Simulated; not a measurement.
# Cs2F2O4S2, r2SCAN: a self-consistent calculation at fixed positions

Program: an electronic-structure code (development build), plane waves with its own PAW datasets. The cell is a known structure type with other elements put in, at an estimated volume. It was generated, and needn't be a real material.

## Input

Lengths are in Å, energies in eV and positions fractional. Keys for the starting density, mixing and convergence are left out.

```yaml
crystal:
  lattice:
    - [7.191491, 0.0, 0.0]
    - [0.0, 5.882944, 0.0]
    - [-1.430256, 0.0, 4.637609]
  atoms:
    - { symbol: Cs, position: [0.2854, 0.25, 0.1543] }
    - { symbol: Cs, position: [0.7146, 0.75, 0.8457] }
    - { symbol: F, position: [0.877, 0.25, 0.766] }
    - { symbol: F, position: [0.123, 0.75, 0.234] }
    - { symbol: O, position: [0.6976, 0.0422, 0.3319] }
    - { symbol: O, position: [0.3024, 0.5422, 0.6681] }
    - { symbol: O, position: [0.3024, 0.9578, 0.6681] }
    - { symbol: O, position: [0.6976, 0.4578, 0.3319] }
    - { symbol: S, position: [0.8305, 0.25, 0.4221] }
    - { symbol: S, position: [0.1695, 0.75, 0.5779] }
kpoints:
  mp_grid: { grid: [3, 3, 4], shift: [0.5, 0.5, 0.5] }
magnetization:
  spin_polarized: false
scf:
  occupations: { method: fermi_dirac }
  lower_state_search: "off"
hamiltonian:
  pseudopotentials: { kind: paw }
  xc: r2scan
basis:
  ecutwfc: 500
```

## Result

- Free energy: -17079.3466 eV per cell, -1707.9347 eV per atom (its zero depends on the PAW datasets)
- Energy extrapolated to zero smearing: -17079.3466 eV per cell
- Valence electrons: 68
- k-points at the start of the run: 12
- Spin: not polarised

Electrons near each atom are the smooth valence density's integral over a sphere (radii in Å: Cs 1.40, F 0.96, O 0.95, S 1.32). The spheres may overlap, only waves up to 11 Å⁻¹ are summed, and the values aren't ionic charges.

| Atom | Electrons |
|---|---|
| Cs 1 | 6.72 |
| Cs 2 | 6.72 |
| F 3 | 6.83 |
| F 4 | 6.83 |
| O 5 | 5.85 |
| O 6 | 5.85 |
| O 7 | 5.85 |
| O 8 | 5.85 |
| S 9 | 7.83 |
| S 10 | 7.83 |

Long-wave Fourier components of the smooth valence density, as the integral over the cell of the density times exp(-iG·r), in electrons:

| h k l | d, Å | Re | Im |
|---|---|---|---|
| 1 0 0 | 6.872 | 3.72 | 0.00 |
| 0 0 1 | 4.638 | -10.1 | 0.00 |
| 1 0 -1 | 4.509 | -4.01 | 0.00 |
| 1 1 0 | 4.469 | 10.1 | 0.00 |
| 1 -1 0 | 4.469 | -10.1 | 0.00 |
| 0 1 1 | 3.642 | -2.77 | 0.00 |
| 0 1 -1 | 3.642 | 2.77 | 0.00 |
| 1 1 -1 | 3.579 | -20.4 | 0.00 |
| 1 -1 -1 | 3.579 | 20.4 | 0.00 |
| 2 0 0 | 3.436 | -24.8 | 0.00 |
| 1 0 1 | 3.407 | 4.74 | 0.00 |
| 2 0 -1 | 3.258 | 22.6 | 0.00 |
| 2 1 0 | 2.967 | 14.2 | 0.00 |
| 2 -1 0 | 2.967 | -14.2 | 0.00 |

This state isn't known to be the ground state.
